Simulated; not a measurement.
# Ga2Na2As4K3, PBE: a self-consistent calculation at fixed positions

Program: an electronic-structure code (development build), plane waves with its own PAW datasets. The cell is a crystal's, with a point defect. It was generated, and needn't be a real material.

## Input

Lengths are in Å, energies in eV and positions fractional. Keys for the starting density, mixing and convergence are left out.

```yaml
crystal:
  lattice:
    - [0.080698, -0.004469, 6.579315]
    - [6.678124, -0.048936, 0.082656]
    - [3.244897, 7.265981, -3.253364]
  atoms:
    - { symbol: Ga, position: [0.741715, 0.499664, 0.991679] }
    - { symbol: Ga, position: [0.247729, 0.487739, 0.999134] }
    - { symbol: Na, position: [0.256373, 0.00299, 0.004807] }
    - { symbol: Na, position: [0.742799, 0.993318, 0.995106] }
    - { symbol: As, position: [0.586119, 0.60748, 0.179662] }
    - { symbol: As, position: [0.413478, 0.392223, 0.81275] }
    - { symbol: As, position: [0.895775, 0.802295, 0.813964] }
    - { symbol: As, position: [0.098876, 0.201969, 0.189644] }
    - { symbol: K, position: [0.840817, 0.41032, 0.65224] }
    - { symbol: K, position: [0.188106, 0.586312, 0.355918] }
    - { symbol: K, position: [0.329588, 0.918468, 0.65874] }
kpoints:
  mp_grid: { grid: [3, 3, 3], shift: [0.5, 0.0, 0.0] }
magnetization:
  spin_polarized: false
scf:
  occupations: { method: fermi_dirac }
  lower_state_search: "off"
hamiltonian:
  pseudopotentials: { kind: paw }
  xc: pbe
basis:
  ecutwfc: 420
```

## Result

- Free energy: -34581.0812 eV per cell, -3143.7347 eV per atom (its zero depends on the PAW datasets)
- Energy extrapolated to zero smearing: -34580.9802 eV per cell
- Valence electrons: 131
- k-points at the start of the run: 14
- Spin: not polarised

Electrons near each atom are the smooth valence density's integral over a sphere (radii in Å: Ga 1.40, Na 1.40, As 1.40, K 1.40). The spheres may overlap, only waves up to 11 Å⁻¹ are summed, and the values aren't ionic charges.

| Atom | Electrons |
|---|---|
| Ga 1 | 12.11 |
| Ga 2 | 12.07 |
| Na 3 | 8.35 |
| Na 4 | 8.36 |
| As 5 | 14.07 |
| As 6 | 14.15 |
| As 7 | 14.06 |
| As 8 | 14.05 |
| K 9 | 7.83 |
| K 10 | 7.84 |
| K 11 | 7.84 |

Long-wave Fourier components of the smooth valence density, as its integral over the cell times exp(-iG·r), in electrons:

| h k l | d, Å | Re | Im |
|---|---|---|---|
| 0 0 1 | 7.288 | 49.1 | 7.67 |
| 0 1 0 | 6.104 | -26.0 | 2.67 |
| 0 1 1 | 6.036 | -13.5 | 2.54 |
| 1 0 -1 | 5.998 | 3.84 | 7.23 |
| 1 0 0 | 5.993 | 0.67 | -6.78 |
| 1 1 0 | 4.744 | 0.22 | -6.85 |
| 1 -1 -1 | 4.629 | 3.84 | 6.13 |
| 1 1 -1 | 3.997 | 24.5 | 3.52 |
| 0 1 -1 | 3.956 | -2.42 | -5.67 |
| 1 1 1 | 3.956 | -27.6 | 2.12 |
| 1 -1 0 | 3.924 | 27.8 | -1.53 |
| 1 0 -2 | 3.910 | -4.03 | -0.30 |
| 1 0 1 | 3.906 | -10.6 | 1.79 |
| 0 1 2 | 3.901 | -5.86 | -5.85 |

This state isn't known to be the ground state.
